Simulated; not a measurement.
# PrO6Ba2, r2SCAN: a self-consistent calculation at fixed positions

Program: an electronic-structure code (development build), plane waves with its own PAW datasets. The cell is a crystal's, with a point defect. It was generated, and needn't be a real material.

## Input

Lengths are in Å, energies in eV and positions fractional. Keys for the starting density, mixing and convergence are left out.

```yaml
crystal:
  lattice:
    - [2.956463, 3.054218, 4.218634]
    - [2.956612, -3.040451, 4.225832]
    - [5.962305, 0.002971, -0.000439]
  atoms:
    - { symbol: Pr, position: [0.505063, 0.51994, 0.00021] }
    - { symbol: O, position: [0.204247, 0.769014, 0.292826] }
    - { symbol: O, position: [0.792707, 0.282138, 0.706926] }
    - { symbol: O, position: [0.843384, 0.221028, 0.255265] }
    - { symbol: O, position: [0.164993, 0.769174, 0.780718] }
    - { symbol: Ba, position: [0.7433, 0.767438, 0.263215] }
    - { symbol: Ba, position: [0.232805, 0.25944, 0.789496] }
    - { symbol: O, position: [0.23772, 0.180627, 0.298195] }
    - { symbol: O, position: [0.718845, 0.832646, 0.717271] }
kpoints:
  mp_grid: { grid: [4, 4, 4], shift: [0.5, 0.5, 0.0] }
magnetization:
  spin_polarized: false
scf:
  occupations: { method: fermi_dirac, width: 0.0961 }
  lower_state_search: standard
hamiltonian:
  pseudopotentials: { kind: paw }
  xc: r2scan
basis:
  ecutwfc: 500
```

## Result

- Free energy: -22286.9416 eV per cell, -2476.3268 eV per atom (its zero depends on the PAW datasets)
- Energy extrapolated to zero smearing: -22286.7512 eV per cell
- Valence electrons: 69
- k-points at the start of the run: 32
- Spin: not polarised

Electrons near each atom are the smooth valence density's integral over a sphere (radii in Å: Pr 1.40, O 0.95, Ba 1.40). The spheres may overlap, only waves up to 11 Å⁻¹ are summed, and the values aren't ionic charges.

| Atom | Electrons |
|---|---|
| Pr 1 | 10.48 |
| O 2 | 5.43 |
| O 3 | 5.45 |
| O 4 | 5.38 |
| O 5 | 5.41 |
| Ba 6 | 7.34 |
| Ba 7 | 7.36 |
| O 8 | 5.35 |
| O 9 | 5.46 |

Long-wave Fourier components of the smooth valence density, as its integral over the cell times exp(-iG·r), in electrons:

| h k l | d, Å | Re | Im |
|---|---|---|---|
| 1 0 0 | 4.942 | -0.33 | 0.12 |
| 0 1 0 | 4.942 | -2.34 | 1.09 |
| 0 0 1 | 4.884 | 5.15 | 0.01 |
| 1 1 1 | 4.857 | 3.72 | -1.12 |
| 1 0 1 | 4.263 | -8.35 | -3.05 |
| 0 1 1 | 4.261 | -7.55 | -1.57 |
| 1 1 0 | 4.223 | 6.92 | -3.52 |
| 1 -1 0 | 3.047 | 4.63 | 1.94 |
| 0 1 -1 | 3.006 | -5.29 | 2.78 |
| 1 0 -1 | 3.006 | -2.99 | -0.44 |
| 2 1 1 | 2.994 | -6.21 | 3.77 |
| 1 2 1 | 2.993 | -5.02 | 1.27 |
| 1 1 2 | 2.981 | 3.61 | 0.04 |
| 1 -1 1 | 2.586 | 3.98 | -1.00 |

This state isn't known to be the ground state.
